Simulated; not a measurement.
# Bi2CaC2O8, r2SCAN: a self-consistent calculation at fixed positions

Program: an electronic-structure code (development build), plane waves with its own PAW datasets. The cell is a crystal's, with a point defect. It was generated, and needn't be a real material.

## Input

Lengths are in Å, energies in eV and positions fractional. Keys for the starting density, mixing and convergence are left out.

```yaml
crystal:
  lattice:
    - [0.086067, 3.842112, 0.070706]
    - [3.943928, 0.086037, 0.031783]
    - [1.923488, 1.760566, -10.532308]
  atoms:
    - { symbol: Bi, position: [0.694276, 0.6948, 0.620238] }
    - { symbol: Bi, position: [0.305449, 0.307261, 0.377485] }
    - { symbol: Ca, position: [0.517987, 0.520117, 0.997248] }
    - { symbol: C, position: [0.901834, 0.918203, 0.17541] }
    - { symbol: O, position: [0.097001, 0.10087, 0.816439] }
    - { symbol: C, position: [0.257143, 0.768096, 0.485285] }
    - { symbol: O, position: [0.736048, 0.245401, 0.51425] }
    - { symbol: O, position: [0.645581, 0.933035, 0.123959] }
    - { symbol: O, position: [0.227509, 0.945062, 0.122295] }
    - { symbol: O, position: [0.347271, 0.054939, 0.878456] }
    - { symbol: O, position: [0.766895, 0.071493, 0.870561] }
    - { symbol: O, position: [0.858394, 0.865698, 0.300392] }
    - { symbol: O, position: [0.154868, 0.150819, 0.698317] }
kpoints:
  mp_grid: { grid: [5, 5, 2], shift: [0.5, 0.5, 0.5] }
magnetization:
  spin_polarized: false
scf:
  occupations: { method: fermi_dirac, width: 0.0113 }
  lower_state_search: "off"
hamiltonian:
  pseudopotentials: { kind: paw }
  xc: r2scan
basis:
  ecutwfc: 500
```

## Result

- Free energy: -31672.2137 eV per cell, -2436.3241 eV per atom (its zero depends on the PAW datasets)
- Energy extrapolated to zero smearing: -31672.2121 eV per cell
- Valence electrons: 96
- k-points at the start of the run: 25
- Spin: not polarised

Electrons near each atom are the smooth valence density's integral over a sphere (radii in Å: Bi 1.40, Ca 1.40, C 1.06, O 0.95). The spheres may overlap, only waves up to 11 Å⁻¹ are summed, and the values aren't ionic charges.

| Atom | Electrons |
|---|---|
| Bi 1 | 12.78 |
| Bi 2 | 12.77 |
| Ca 3 | 8.42 |
| C 4 | 6.22 |
| O 5 | 6.82 |
| C 6 | 3.63 |
| O 7 | 5.66 |
| O 8 | 6.20 |
| O 9 | 6.03 |
| O 10 | 6.21 |
| O 11 | 6.02 |
| O 12 | 5.91 |
| O 13 | 6.04 |

Long-wave Fourier components of the smooth valence density, as its integral over the cell times exp(-iG·r), in electrons:

| h k l | d, Å | Re | Im |
|---|---|---|---|
| 0 0 1 | 10.577 | -3.82 | 2.20 |
| 0 0 2 | 5.288 | 3.74 | 1.17 |
| 0 1 0 | 3.885 | 18.1 | -2.92 |
| 0 1 1 | 3.863 | 16.2 | 3.19 |
| 1 0 0 | 3.800 | -6.79 | 1.34 |
| 1 0 1 | 3.751 | -7.56 | -0.82 |
| 0 0 3 | 3.526 | -0.84 | -0.04 |
| 0 1 -1 | 3.463 | 6.48 | 1.42 |
| 1 0 -1 | 3.424 | -0.94 | -3.15 |
| 0 1 2 | 3.417 | 7.00 | 1.00 |
| 1 0 2 | 3.319 | -0.78 | 4.44 |
| 0 1 -2 | 2.906 | -30.4 | -0.73 |
| 1 0 -2 | 2.896 | -25.6 | 2.19 |
| 0 1 3 | 2.862 | -29.0 | 2.65 |

This state isn't known to be the ground state.
